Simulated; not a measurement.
# Sn8Ru2Li2, PBE: a self-consistent calculation at fixed positions

Program: an electronic-structure code (development build), plane waves with its own PAW datasets. The cell is a slab in vacuum. It was generated, and needn't be a real material.

## Input

Lengths are in Å, energies in eV and positions fractional. Keys for the starting density, mixing and convergence are left out.

```yaml
crystal:
  lattice:
    - [6.885042, 0.0, 0.0]
    - [0.077163, 7.0947, 0.0]
    - [0.0, 0.0, 21.11453196]
  atoms:
    - { symbol: Sn, position: [0.776815, 0.572477, 0.4212539] }
    - { symbol: Sn, position: [0.613073, 0.076798, 0.41502936] }
    - { symbol: Sn, position: [0.060487, 0.282459, 0.40256635] }
    - { symbol: Sn, position: [0.283786, 0.785129, 0.40980763] }
    - { symbol: Sn, position: [0.092213, 0.580162, 0.52401381] }
    - { symbol: Sn, position: [0.288591, 0.092953, 0.53827338] }
    - { symbol: Sn, position: [0.748962, 0.279682, 0.51761017] }
    - { symbol: Sn, position: [0.60477, 0.769508, 0.52489675] }
    - { symbol: Ru, position: [0.414213, 0.4315, 0.47403981] }
    - { symbol: Ru, position: [0.91688, 0.93287, 0.46774837] }
    - { symbol: Li, position: [0.437404, 0.415193, 0.59743365] }
    - { symbol: Li, position: [0.936211, 0.935399, 0.59671169] }
kpoints:
  mp_grid: { grid: [3, 3, 1], shift: [0.0, 0.5, 0.0] }
magnetization:
  spin_polarized: false
scf:
  occupations: { method: cold, width: 0.0566 }
  lower_state_search: "off"
hamiltonian:
  pseudopotentials: { kind: paw }
  xc: pbe
efield:
  axis: 3
  dipole_correction: true
  amplitude: 0.083
basis:
  ecutwfc: 420
```

## Result

- Free energy: -60358.5106 eV per cell, -5029.8759 eV per atom (its zero depends on the PAW datasets)
- Energy extrapolated to zero smearing: -60358.5118 eV per cell
- Valence electrons: 150
- k-points at the start of the run: 5
- Spin: not polarised

Electrons near each atom are the smooth valence density's integral over a sphere (radii in Å: Sn 1.40, Ru 1.40, Li 1.40). The spheres may overlap, only waves up to 11 Å⁻¹ are summed, and the values aren't ionic charges.

| Atom | Electrons |
|---|---|
| Sn 1 | 12.29 |
| Sn 2 | 12.27 |
| Sn 3 | 12.12 |
| Sn 4 | 12.11 |
| Sn 5 | 12.23 |
| Sn 6 | 12.14 |
| Sn 7 | 12.33 |
| Sn 8 | 12.26 |
| Ru 9 | 15.05 |
| Ru 10 | 15.05 |
| Li 11 | 2.57 |
| Li 12 | 2.47 |

Long-wave Fourier components of the smooth valence density, as its integral over the cell times exp(-iG·r), in electrons:

| h k l | d, Å | Re | Im |
|---|---|---|---|
| 0 0 1 | 21.114 | -137 | -22.4 |
| 0 0 2 | 10.557 | 105 | 35.8 |
| 0 1 0 | 7.095 | -1.05 | -1.47 |
| 0 0 3 | 7.038 | -62.9 | -35.7 |
| 1 0 0 | 6.885 | -0.81 | 4.51 |
| 0 1 1 | 6.725 | 1.22 | 1.01 |
| 0 1 -1 | 6.725 | 1.76 | 0.88 |
| 1 0 1 | 6.545 | 3.73 | -7.37 |
| 1 0 -1 | 6.545 | -0.92 | -2.23 |
| 0 1 2 | 5.889 | -2.67 | 0.06 |
| 0 1 -2 | 5.889 | -2.63 | 0.53 |
| 1 0 2 | 5.767 | -7.55 | 9.44 |
| 1 0 -2 | 5.767 | 1.94 | 1.35 |
| 0 0 4 | 5.279 | 25.3 | 23.2 |

This state isn't known to be the ground state.
